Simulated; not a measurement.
# Ag5Sr, HSE06: a self-consistent calculation at fixed positions

Program: an electronic-structure code (development build), plane waves with its own PAW datasets. The cell is a known structure type with other elements put in, then strained and with its atoms displaced. It was generated, and needn't be a real material.

## Input

Lengths are in Å, energies in eV and positions fractional. Keys for the starting density, mixing and convergence are left out.

```yaml
crystal:
  lattice:
    - [5.734536, -0.017469, -0.0003]
    - [-2.882397, 4.988192, 0.008515]
    - [-0.000231, 0.00745, 4.436644]
  atoms:
    - { symbol: Ag, position: [0.301496, 0.654685, 0.026165] }
    - { symbol: Ag, position: [0.637989, 0.307634, 0.000258] }
    - { symbol: Sr, position: [0.989242, 0.98826, 0.010071] }
    - { symbol: Ag, position: [0.482342, 0.99496, 0.516881] }
    - { symbol: Ag, position: [0.495862, 0.471337, 0.473414] }
    - { symbol: Ag, position: [0.005099, 0.497537, 0.496139] }
kpoints:
  mp_grid: { grid: [2, 2, 3], shift: [0, 0, 0] }
magnetization:
  spin_polarized: false
scf:
  occupations: { method: fermi_dirac }
hamiltonian:
  pseudopotentials: { kind: paw }
  xc: hse06
basis:
  ecutwfc: 420
```

## Result

The hybrid ran on the mesh above. Its free energy and density were then corrected to a 4×4×4 mesh, by adding the change that a PBE run showed between the two meshes.

- Free energy: -41516.3356 eV per cell, -6919.3893 eV per atom (its zero depends on the PAW datasets)
- Valence electrons: 105
- k-points at the start of the run: 8
- Spin: not polarised

Electrons near each atom are the smooth valence density's integral over a sphere (radii in Å: Ag 1.40, Sr 1.40). The spheres may overlap, only waves up to 11 Å⁻¹ are summed, and the values aren't ionic charges.

| Atom | Electrons |
|---|---|
| Ag 1 | 18.20 |
| Ag 2 | 18.21 |
| Sr 3 | 7.97 |
| Ag 4 | 18.19 |
| Ag 5 | 18.18 |
| Ag 6 | 18.19 |

Long-wave Fourier components of the smooth valence density, as its integral over the cell times exp(-iG·r), in electrons:

| h k l | d, Å | Re | Im |
|---|---|---|---|
| 1 -1 0 | 4.983 | -27.0 | -4.33 |
| 0 1 0 | 4.979 | -23.9 | -3.90 |
| 1 0 0 | 4.956 | -24.7 | -5.29 |
| 0 0 1 | 4.437 | -8.94 | -4.33 |
| 0 1 1 | 3.318 | 7.39 | 5.86 |
| 1 -1 -1 | 3.316 | 2.73 | 3.55 |
| 1 -1 1 | 3.311 | 5.78 | -1.08 |
| 1 0 1 | 3.308 | 3.33 | 1.16 |
| 0 1 -1 | 3.307 | 4.62 | -3.99 |
| 1 0 -1 | 3.303 | 7.25 | -0.62 |
| 1 -2 0 | 2.881 | 17.1 | 1.18 |
| 2 -1 0 | 2.867 | 15.6 | 11.4 |
| 1 1 0 | 2.865 | 15.2 | 9.00 |
| 2 -2 0 | 2.491 | 26.5 | -3.89 |

This state isn't known to be the ground state.
